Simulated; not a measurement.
# Sr2CuO2Cl2, a composed functional: a self-consistent calculation at fixed positions

Program: an electronic-structure code (development build), plane waves with its own PAW datasets. The cell is strained, with displaced atoms. It was generated, and needn't be a real material.

## Input

Lengths are in Å, energies in eV and positions fractional. Keys for the starting density, mixing and convergence are left out.

```yaml
crystal:
  lattice:
    - [0.037229, 3.978628, 0.000984]
    - [4.013008, 0.037229, -0.008028]
    - [2.040891, 2.005996, -7.674284]
  atoms:
    - { symbol: Sr, position: [0.38925, 0.387371, 0.205461] }
    - { symbol: Sr, position: [0.59745, 0.658494, 0.778862] }
    - { symbol: Cu, position: [0.967056, 0.02647, 0.025433] }
    - { symbol: O, position: [0.528549, 0.995019, 0.976389] }
    - { symbol: O, position: [0.041076, 0.509305, 0.985861] }
    - { symbol: Cl, position: [0.172836, 0.165547, 0.63798] }
    - { symbol: Cl, position: [0.822408, 0.818656, 0.363197] }
kpoints:
  mp_grid: { grid: [3, 3, 2], shift: [0, 0, 0] }
magnetization:
  spin_polarized: false
scf:
  occupations: { method: methfessel_paxton, width: 0.0201 }
hamiltonian:
  pseudopotentials: { kind: paw }
  xc: { preset: r2scan0, exx: 0.148 }
basis:
  ecutwfc: 500
```

## Result

The hybrid ran on the mesh above. Its free energy and density were then corrected to a 5×5×3 mesh, by adding the change that an r2SCAN run showed between the two meshes.

- Free energy: -17053.6426 eV per cell, -2436.2347 eV per atom (its zero depends on the PAW datasets)
- Valence electrons: 65
- k-points at the start of the run: 10
- Spin: not polarised

Electrons near each atom are the smooth valence density's integral over a sphere (radii in Å: Sr 1.40, Cu 1.40, O 0.95, Cl 1.28). The spheres may overlap, only waves up to 11 Å⁻¹ are summed, and the values aren't ionic charges.

| Atom | Electrons |
|---|---|
| Sr 1 | 8.05 |
| Sr 2 | 8.11 |
| Cu 3 | 18.93 |
| O 4 | 5.70 |
| O 5 | 5.70 |
| Cl 6 | 6.30 |
| Cl 7 | 6.29 |

Long-wave Fourier components of the smooth valence density, as the integral over the cell of the density times exp(-iG·r), in electrons:

| h k l | d, Å | Re | Im |
|---|---|---|---|
| 0 0 1 | 7.671 | 25.1 | -1.18 |
| 0 1 1 | 3.886 | 7.95 | -3.15 |
| 0 1 0 | 3.878 | 12.3 | -0.82 |
| 1 0 0 | 3.851 | 10.2 | 2.54 |
| 1 0 1 | 3.850 | 10.2 | -0.75 |
| 0 0 2 | 3.835 | 13.1 | -3.64 |
| 0 1 2 | 3.163 | 8.12 | -6.46 |
| 0 1 -1 | 3.151 | 13.0 | -1.40 |
| 1 0 -1 | 3.141 | 10.4 | 5.13 |
| 1 0 2 | 3.139 | 11.7 | -2.12 |
| 1 1 1 | 2.852 | 20.5 | -0.74 |
| 1 -1 0 | 2.799 | 19.2 | 8.24 |
| 1 1 2 | 2.675 | 3.80 | -4.08 |
| 1 1 0 | 2.671 | 2.72 | 2.21 |

This state isn't known to be the ground state.
